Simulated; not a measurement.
# Cd6Lu2, r2SCAN: a self-consistent calculation at fixed positions

Program: an electronic-structure code (development build), plane waves with its own PAW datasets. The cell is a slab in vacuum. It was generated, and needn't be a real material.

## Input

Lengths are in Å, energies in eV and positions fractional. Keys for the starting density, mixing and convergence are left out.

```yaml
crystal:
  lattice:
    - [4.741512, 0.0, 0.0]
    - [0.224734, -6.578089, 0.0]
    - [0.0, 0.0, 21.38227149]
  atoms:
    - { symbol: Cd, position: [0.759469, 0.008902, 0.45395598] }
    - { symbol: Cd, position: [0.236506, 0.639381, 0.55323553] }
    - { symbol: Cd, position: [0.257172, 0.272072, 0.39752559] }
    - { symbol: Cd, position: [0.746583, 0.390524, 0.60247442] }
    - { symbol: Lu, position: [0.747332, 0.497896, 0.46285283] }
    - { symbol: Lu, position: [0.229563, 0.153037, 0.53660423] }
    - { symbol: Cd, position: [0.73348, 0.866474, 0.58805747] }
    - { symbol: Cd, position: [0.255071, 0.771971, 0.41515673] }
kpoints:
  mp_grid: { grid: [4, 3, 1], shift: [0.5, 0.5, 0.0] }
magnetization:
  spin_polarized: false
scf:
  occupations: { method: fermi_dirac }
  lower_state_search: "off"
hamiltonian:
  pseudopotentials: { kind: paw }
  xc: r2scan
efield:
  axis: 3
  dipole_correction: true
basis:
  ecutwfc: 500
```

## Result

- Free energy: -79094.9867 eV per cell, -9886.8733 eV per atom (its zero depends on the PAW datasets)
- Energy extrapolated to zero smearing: -79094.8856 eV per cell
- Valence electrons: 170
- k-points at the start of the run: 6
- Spin: not polarised

Electrons near each atom are the smooth valence density's integral over a sphere (radii in Å: Cd 1.40, Lu 1.40). The spheres may overlap, only waves up to 11 Å⁻¹ are summed, and the values aren't ionic charges.

| Atom | Electrons |
|---|---|
| Cd 1 | 18.81 |
| Cd 2 | 18.81 |
| Cd 3 | 18.71 |
| Cd 4 | 18.72 |
| Lu 5 | 22.75 |
| Lu 6 | 22.75 |
| Cd 7 | 18.73 |
| Cd 8 | 18.73 |

Long-wave Fourier components of the smooth valence density, as its integral over the cell times exp(-iG·r), in electrons:

| h k l | d, Å | Re | Im |
|---|---|---|---|
| 0 0 1 | 21.382 | -152 | 1.11 |
| 0 0 2 | 10.691 | 103 | -1.63 |
| 0 0 3 | 7.127 | -42.0 | 1.23 |
| 0 1 0 | 6.578 | -5.02 | -3.81 |
| 0 1 1 | 6.287 | 1.19 | 0.10 |
| 0 1 -1 | 6.287 | 6.20 | 5.25 |
| 0 1 2 | 5.603 | 3.00 | 3.18 |
| 0 1 -2 | 5.603 | -4.04 | -3.83 |
| 0 0 4 | 5.346 | -11.9 | -0.02 |
| 0 1 3 | 4.834 | -4.89 | -2.77 |
| 0 1 -3 | 4.834 | -0.27 | 1.17 |
| 1 0 0 | 4.739 | 1.36 | 0.12 |
| 1 0 1 | 4.627 | -19.1 | 0.31 |
| 1 0 -1 | 4.627 | 15.6 | -0.64 |

This state isn't known to be the ground state.
